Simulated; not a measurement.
# Mn4N8C8S7, r2SCAN: a self-consistent calculation at fixed positions

Program: an electronic-structure code (development build), plane waves with its own PAW datasets. The cell is a crystal's, with a point defect. It was generated, and needn't be a real material.

## Input

Lengths are in Å, energies in eV and positions fractional. Keys for the starting density, mixing and convergence are left out.

```yaml
crystal:
  lattice:
    - [0.069305, 7.660351, -0.153832]
    - [10.942786, -3.73345, -0.16293]
    - [1.799675, 0.133473, -6.305282]
  atoms:
    - { symbol: Mn, position: [0.003687, 0.999875, 0.006127] }
    - { symbol: Mn, position: [0.001336, 0.500035, 0.996401] }
    - { symbol: Mn, position: [0.502391, 0.00024, 0.999081] }
    - { symbol: Mn, position: [0.50691, 0.499528, 0.002011] }
    - { symbol: "N", position: [0.425954, 0.352954, 0.829507] }
    - { symbol: "N", position: [0.429402, 0.858362, 0.827315] }
    - { symbol: "N", position: [0.930151, 0.358232, 0.824446] }
    - { symbol: "N", position: [0.928785, 0.855572, 0.826852] }
    - { symbol: "N", position: [0.074143, 0.141254, 0.176578] }
    - { symbol: "N", position: [0.072123, 0.645581, 0.178579] }
    - { symbol: "N", position: [0.577724, 0.147804, 0.176803] }
    - { symbol: "N", position: [0.572769, 0.645351, 0.174387] }
    - { symbol: C, position: [0.377837, 0.255307, 0.770297] }
    - { symbol: C, position: [0.37642, 0.752813, 0.769355] }
    - { symbol: C, position: [0.875975, 0.254928, 0.77508] }
    - { symbol: C, position: [0.874616, 0.754315, 0.771957] }
    - { symbol: C, position: [0.123138, 0.244884, 0.231266] }
    - { symbol: C, position: [0.123495, 0.744174, 0.233703] }
    - { symbol: C, position: [0.626617, 0.247282, 0.225045] }
    - { symbol: C, position: [0.621758, 0.743891, 0.229137] }
    - { symbol: S, position: [0.309567, 0.628787, 0.73323] }
    - { symbol: S, position: [0.819191, 0.126873, 0.727541] }
    - { symbol: S, position: [0.811383, 0.623741, 0.732561] }
    - { symbol: S, position: [0.188526, 0.373517, 0.272332] }
    - { symbol: S, position: [0.185419, 0.873281, 0.271647] }
    - { symbol: S, position: [0.6898, 0.377421, 0.267251] }
    - { symbol: S, position: [0.68281, 0.874209, 0.270674] }
kpoints:
  mp_grid: { grid: [3, 2, 3], shift: [0.0, 0.5, 0.0] }
magnetization:
  spin_polarized: false
scf:
  occupations: { method: fermi_dirac, width: 0.0959 }
  lower_state_search: "off"
hamiltonian:
  pseudopotentials: { kind: paw }
  xc: r2scan
basis:
  ecutwfc: 500
```

## Result

- Free energy: -27027.9944 eV per cell, -1001.0368 eV per atom (its zero depends on the PAW datasets)
- Energy extrapolated to zero smearing: -27027.5853 eV per cell
- Valence electrons: 174
- k-points at the start of the run: 9
- Spin: not polarised

Electrons near each atom are the smooth valence density's integral over a sphere (radii in Å: Mn 1.40, N 1.02, C 1.06, S 1.32). The spheres may overlap, only waves up to 11 Å⁻¹ are summed, and the values aren't ionic charges.

| Atom | Electrons |
|---|---|
| Mn 1 | 13.88 |
| Mn 2 | 13.96 |
| Mn 3 | 13.87 |
| Mn 4 | 13.95 |
| N 5 | 5.13 |
| N 6 | 4.97 |
| N 7 | 5.08 |
| N 8 | 5.07 |
| N 9 | 5.03 |
| N 10 | 5.13 |
| N 11 | 5.16 |
| N 12 | 5.14 |
| C 13 | 4.14 |
| C 14 | 4.68 |
| C 15 | 4.68 |
| C 16 | 4.69 |
| C 17 | 4.64 |
| C 18 | 4.82 |
| C 19 | 4.83 |
| C 20 | 4.78 |
| S 21 | 6.03 |
| S 22 | 5.84 |
| S 23 | 5.85 |
| S 24 | 5.86 |
| S 25 | 5.90 |
| S 26 | 5.84 |
| S 27 | 5.83 |

Long-wave Fourier components of the smooth valence density, as the integral over the cell of the density times exp(-iG·r), in electrons:

| h k l | d, Å | Re | Im |
|---|---|---|---|
| 0 1 0 | 10.490 | -4.08 | 3.88 |
| 1 0 0 | 7.206 | 2.18 | 5.03 |
| 1 -1 0 | 7.177 | -2.00 | 3.84 |
| 0 0 1 | 6.261 | 69.9 | -5.25 |
| 0 1 1 | 6.248 | -3.04 | -4.47 |
| 0 2 0 | 5.245 | 17.0 | 4.65 |
| 1 1 0 | 5.179 | 4.14 | 0.89 |
| 1 -2 0 | 5.147 | -3.60 | 2.84 |
| 1 0 1 | 5.085 | -4.29 | 1.86 |
| 1 -1 -1 | 4.878 | 4.19 | 1.35 |
| 0 1 -1 | 4.790 | 2.85 | 3.02 |
| 0 2 1 | 4.773 | 41.4 | -0.53 |
| 1 1 1 | 4.578 | -1.95 | 1.66 |
| 1 -1 1 | 4.573 | -3.49 | -3.69 |

This state isn't known to be the ground state. Spin polarisation was switched off, and a magnetic state may lie much lower.
